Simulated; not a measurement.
# Co16O15, a composed functional +U: a self-consistent calculation at fixed positions

Program: an electronic-structure code (development build), plane waves with its own PAW datasets. The cell is a crystal's, with a point defect. It was generated, and needn't be a real material.

## Input

Lengths are in Å, energies in eV and positions fractional. Keys for the starting density, mixing and convergence are left out.

```yaml
crystal:
  lattice:
    - [-4.445678, 0.050966, 4.21155]
    - [4.393411, 0.094642, 4.159283]
    - [0.043676, 8.05671, 0.145607]
  atoms:
    - { symbol: Co, position: [0.999561, 0.004812, 0.997432] }
    - { symbol: Co, position: [0.987979, 0.519569, 0.008729] }
    - { symbol: Co, position: [0.261099, 0.251324, 0.241878] }
    - { symbol: Co, position: [0.99363, 0.49813, 0.494637] }
    - { symbol: Co, position: [0.271, 0.721524, 0.248328] }
    - { symbol: Co, position: [0.999386, 0.966086, 0.50709] }
    - { symbol: Co, position: [0.489915, 0.477174, 0.479881] }
    - { symbol: Co, position: [0.254821, 0.766607, 0.759337] }
    - { symbol: Co, position: [0.507761, 0.02075, 0.497085] }
    - { symbol: Co, position: [0.240824, 0.240675, 0.747643] }
    - { symbol: Co, position: [0.750722, 0.731593, 0.740153] }
    - { symbol: Co, position: [0.495071, 0.000457, 0.010313] }
    - { symbol: Co, position: [0.775645, 0.252868, 0.753809] }
    - { symbol: Co, position: [0.493244, 0.499783, 0.018171] }
    - { symbol: Co, position: [0.745467, 0.217593, 0.26482] }
    - { symbol: Co, position: [0.751466, 0.755288, 0.257326] }
    - { symbol: O, position: [0.990885, 0.494603, 0.238192] }
    - { symbol: O, position: [0.000661, 0.00909, 0.252077] }
    - { symbol: O, position: [0.24645, 0.7428, 0.497225] }
    - { symbol: O, position: [0.00208, 0.010757, 0.757885] }
    - { symbol: O, position: [0.246761, 0.258515, 0.499123] }
    - { symbol: O, position: [0.019141, 0.490758, 0.736662] }
    - { symbol: O, position: [0.497028, 0.989694, 0.751657] }
    - { symbol: O, position: [0.256737, 0.241284, 0.008198] }
    - { symbol: O, position: [0.499932, 0.521693, 0.738263] }
    - { symbol: O, position: [0.249178, 0.746946, 0.977849] }
    - { symbol: O, position: [0.761233, 0.268164, 0.996578] }
    - { symbol: O, position: [0.51148, 0.494337, 0.257028] }
    - { symbol: O, position: [0.5019, 0.019819, 0.23335] }
    - { symbol: O, position: [0.76897, 0.750572, 0.515422] }
    - { symbol: O, position: [0.76396, 0.262138, 0.505958] }
kpoints:
  mp_grid: { grid: [3, 3, 3], shift: [0.5, 0.0, 0.0] }
magnetization:
  spin_polarized: false
scf:
  occupations: { method: fermi_dirac }
  lower_state_search: "off"
hamiltonian:
  pseudopotentials: { kind: paw }
  xc: { exchange: { pbe: 0.13, slater: 0.87 }, correlation: pbe }
  hubbard:
    projectors: all-electron-ortho-atomic
    sites: [{ species: Co, l: d, u_eff: 3.27 }]
basis:
  ecutwfc: 420
```

## Result

- Free energy: -88917.1367 eV per cell, -2868.2947 eV per atom (its zero depends on the PAW datasets)
- Energy extrapolated to zero smearing: -88916.6271 eV per cell
- Valence electrons: 362
- k-points at the start of the run: 14
- Spin: not polarised

Electrons near each atom are the smooth valence density's integral over a sphere (radii in Å: Co 1.39, O 0.95). The spheres may overlap, only waves up to 11 Å⁻¹ are summed, and the values aren't ionic charges.

| Atom | Electrons |
|---|---|
| Co 1 | 16.73 |
| Co 2 | 16.92 |
| Co 3 | 17.03 |
| Co 4 | 17.03 |
| Co 5 | 16.65 |
| Co 6 | 16.98 |
| Co 7 | 17.20 |
| Co 8 | 17.28 |
| Co 9 | 16.60 |
| Co 10 | 16.82 |
| Co 11 | 16.99 |
| Co 12 | 16.98 |
| Co 13 | 16.87 |
| Co 14 | 16.69 |
| Co 15 | 17.05 |
| Co 16 | 16.52 |
| O 17 | 5.58 |
| O 18 | 5.57 |
| O 19 | 5.56 |
| O 20 | 5.62 |
| O 21 | 5.59 |
| O 22 | 5.58 |
| O 23 | 5.56 |
| O 24 | 5.59 |
| O 25 | 5.52 |
| O 26 | 5.64 |
| O 27 | 5.56 |
| O 28 | 5.68 |
| O 29 | 5.66 |
| O 30 | 5.65 |
| O 31 | 5.61 |

Eigenvalues of the Hubbard occupation matrices (for one spin):

- Co 1 3d: 0.34 0.57 0.97 0.98 0.98
- Co 2 3d: 0.29 0.65 0.96 0.97 0.98
- Co 3 3d: 0.36 0.51 0.98 0.98 0.99
- Co 4 3d: 0.36 0.48 0.98 0.99 0.99
- Co 5 3d: 0.36 0.55 0.98 0.98 0.99
- Co 6 3d: 0.35 0.52 0.97 0.98 0.98
- Co 7 3d: 0.34 0.54 0.98 0.98 0.98
- Co 8 3d: 0.33 0.51 0.98 0.98 0.99
- Co 9 3d: 0.35 0.56 0.98 0.98 0.99
- Co 10 3d: 0.37 0.48 0.98 0.99 0.99
- Co 11 3d: 0.39 0.53 0.97 0.98 0.98
- Co 12 3d: 0.33 0.58 0.97 0.98 0.98
- Co 13 3d: 0.35 0.51 0.98 0.99 0.99
- Co 14 3d: 0.37 0.57 0.96 0.97 0.98
- Co 15 3d: 0.40 0.48 0.97 0.98 0.99
- Co 16 3d: 0.39 0.60 0.96 0.96 0.98

Long-wave Fourier components of the smooth valence density, as its integral over the cell times exp(-iG·r), in electrons:

| h k l | d, Å | Re | Im |
|---|---|---|---|
| 0 0 1 | 8.053 | -6.74 | -4.35 |
| 1 0 0 | 6.114 | 1.10 | -5.12 |
| 0 1 0 | 6.038 | -0.41 | -6.26 |
| 1 0 1 | 4.914 | 0.17 | 0.88 |
| 0 1 1 | 4.909 | -0.68 | 1.16 |
| 1 0 -1 | 4.827 | -2.19 | -20.0 |
| 0 1 -1 | 4.756 | 5.00 | -7.33 |
| 1 -1 0 | 4.419 | -4.19 | -1.89 |
| 1 1 0 | 4.183 | 3.97 | 4.26 |
| 0 0 2 | 4.026 | -5.39 | -2.30 |
| 1 -1 -1 | 3.892 | -9.78 | 4.10 |
| 1 -1 1 | 3.857 | -2.26 | 0.76 |
| 1 1 1 | 3.767 | 19.4 | -7.78 |
| 1 1 -1 | 3.659 | -8.86 | -9.07 |

This state isn't known to be the ground state.
